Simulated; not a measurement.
# H6Ca2Ni2, r2SCAN: a self-consistent calculation at fixed positions

Program: an electronic-structure code (development build), plane waves with its own PAW datasets. The cell is a slab in vacuum. It was generated, and needn't be a real material.

## Input

Lengths are in Å, energies in eV and positions fractional. Keys for the starting density, mixing and convergence are left out.

```yaml
crystal:
  lattice:
    - [3.510908, 0.0, 0.0]
    - [-0.005491, 3.710907, 0.0]
    - [0.0, 0.0, 16.697151]
  atoms:
    - { symbol: H, position: [0.508574, 0.013629, 0.054159] }
    - { symbol: H, position: [0.488609, 0.97292, 0.262614] }
    - { symbol: H, position: [0.001693, 0.493374, 0.050931] }
    - { symbol: H, position: [0.996925, 0.479417, 0.263662] }
    - { symbol: H, position: [0.004178, 0.990279, 0.161436] }
    - { symbol: H, position: [0.011949, 0.96228, 0.36872] }
    - { symbol: Ca, position: [0.504433, 0.460983, 0.158106] }
    - { symbol: Ca, position: [0.496297, 0.471252, 0.368556] }
    - { symbol: Ni, position: [0.994152, 0.00113, 0.055581] }
    - { symbol: Ni, position: [0.013697, 0.981666, 0.267359] }
kpoints:
  mp_grid: { grid: [5, 5, 1], shift: [0.5, 0.0, 0.0] }
magnetization:
  spin_polarized: false
scf:
  occupations: { method: fermi_dirac }
  lower_state_search: "off"
hamiltonian:
  pseudopotentials: { kind: paw }
  xc: r2scan
basis:
  ecutwfc: 500
```

## Result

- Free energy: -15432.2965 eV per cell, -1543.2296 eV per atom (its zero depends on the PAW datasets)
- Energy extrapolated to zero smearing: -15432.2468 eV per cell
- Valence electrons: 62
- k-points at the start of the run: 13
- Spin: not polarised

Electrons near each atom are the smooth valence density's integral over a sphere (radii in Å: H 0.66, Ca 1.40, Ni 1.38). The spheres may overlap, only waves up to 11 Å⁻¹ are summed, and the values aren't ionic charges.

| Atom | Electrons |
|---|---|
| H 1 | 0.67 |
| H 2 | 0.68 |
| H 3 | 0.63 |
| H 4 | 0.66 |
| H 5 | 0.67 |
| H 6 | 0.66 |
| Ca 7 | 8.48 |
| Ca 8 | 8.41 |
| Ni 9 | 17.55 |
| Ni 10 | 17.95 |

Long-wave Fourier components of the smooth valence density, as its integral over the cell times exp(-iG·r), in electrons:

| h k l | d, Å | Re | Im |
|---|---|---|---|
| 0 0 1 | 16.697 | 15.1 | -43.3 |
| 0 0 2 | 8.349 | -8.97 | -7.44 |
| 0 0 3 | 5.566 | 13.2 | -5.19 |
| 0 0 4 | 4.174 | 5.61 | -19.5 |
| 0 1 0 | 3.711 | 18.5 | -0.99 |
| 0 1 1 | 3.623 | 12.5 | -11.7 |
| 0 1 -1 | 3.623 | 13.2 | 10.5 |
| 1 0 0 | 3.511 | 18.1 | -0.78 |
| 1 0 1 | 3.436 | 11.4 | -9.88 |
| 1 0 -1 | 3.436 | 13.6 | 11.7 |
| 0 1 2 | 3.391 | -1.42 | -7.76 |
| 0 1 -2 | 3.391 | 0.44 | 5.51 |
| 0 0 5 | 3.339 | -5.28 | -16.8 |
| 1 0 2 | 3.236 | 0.51 | -4.71 |

This state isn't known to be the ground state.
